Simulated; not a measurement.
# Ni10Sb4, PBE: a self-consistent calculation at fixed positions

Program: an electronic-structure code (development build), plane waves with its own PAW datasets. The cell is a crystal's, with a point defect. It was generated, and needn't be a real material.

## Input

Lengths are in Å, energies in eV and positions fractional. Keys for the starting density, mixing and convergence are left out.

```yaml
crystal:
  lattice:
    - [-0.023238, 5.37397, -0.014998]
    - [6.546017, -2.714701, 0.050955]
    - [3.601778, 2.686509, -5.422043]
  atoms:
    - { symbol: Ni, position: [0.260658, 0.819439, 0.73948] }
    - { symbol: Ni, position: [0.256319, 0.251664, 0.214927] }
    - { symbol: Sb, position: [0.861618, 0.231523, 0.558249] }
    - { symbol: Ni, position: [0.188217, 0.806194, 0.415504] }
    - { symbol: Sb, position: [0.71811, 0.575211, 0.195179] }
    - { symbol: Sb, position: [0.316182, 0.418207, 0.856404] }
    - { symbol: Ni, position: [0.743417, 0.760261, 0.792855] }
    - { symbol: Ni, position: [0.783279, 0.258339, 0.216094] }
    - { symbol: Ni, position: [0.213561, 0.58194, 0.153919] }
    - { symbol: Ni, position: [0.854576, 0.478724, 0.788693] }
    - { symbol: Ni, position: [0.735535, 0.001277, 0.029402] }
    - { symbol: Ni, position: [0.320214, 0.20344, 0.571614] }
    - { symbol: Sb, position: [0.643498, 0.826776, 0.412279] }
    - { symbol: Ni, position: [0.247677, 0.944729, 0.972624] }
kpoints:
  mp_grid: { grid: [5, 4, 4], shift: [0.5, 0.0, 0.0] }
magnetization:
  spin_polarized: false
scf:
  occupations: { method: fermi_dirac }
  lower_state_search: "off"
hamiltonian:
  pseudopotentials: { kind: paw }
  xc: pbe
basis:
  ecutwfc: 420
```

## Result

- Free energy: -84330.9670 eV per cell, -6023.6405 eV per atom (its zero depends on the PAW datasets)
- Energy extrapolated to zero smearing: -84330.7610 eV per cell
- Valence electrons: 240
- k-points at the start of the run: 42
- Spin: not polarised

Electrons near each atom are the smooth valence density's integral over a sphere (radii in Å: Ni 1.38, Sb 1.40). The spheres may overlap, only waves up to 11 Å⁻¹ are summed, and the values aren't ionic charges.

| Atom | Electrons |
|---|---|
| Ni 1 | 18.24 |
| Ni 2 | 18.12 |
| Sb 3 | 13.37 |
| Ni 4 | 17.79 |
| Sb 5 | 13.61 |
| Sb 6 | 13.55 |
| Ni 7 | 17.96 |
| Ni 8 | 18.21 |
| Ni 9 | 18.16 |
| Ni 10 | 17.90 |
| Ni 11 | 17.77 |
| Ni 12 | 17.91 |
| Sb 13 | 13.55 |
| Ni 14 | 18.01 |

Long-wave Fourier components of the smooth valence density, as its integral over the cell times exp(-iG·r), in electrons:

| h k l | d, Å | Re | Im |
|---|---|---|---|
| 0 1 1 | 5.741 | -27.1 | 10.1 |
| 0 1 0 | 5.459 | 3.96 | 7.69 |
| 0 0 1 | 5.438 | 16.7 | -2.85 |
| 1 -1 0 | 4.876 | -14.2 | -5.00 |
| 1 0 1 | 4.858 | 0.55 | 7.39 |
| 1 -1 1 | 4.076 | 20.0 | 13.0 |
| 1 0 0 | 4.040 | 5.53 | -13.7 |
| 1 -2 0 | 3.334 | -11.6 | 14.8 |
| 1 0 2 | 3.313 | -11.2 | -16.2 |
| 1 -1 -1 | 3.305 | -18.6 | 5.49 |
| 1 1 1 | 3.303 | 15.1 | -1.35 |
| 0 2 1 | 3.262 | 34.1 | 9.79 |
| 0 1 2 | 3.249 | 12.3 | 3.02 |
| 1 -2 -1 | 3.125 | -11.5 | -5.28 |

This state isn't known to be the ground state.
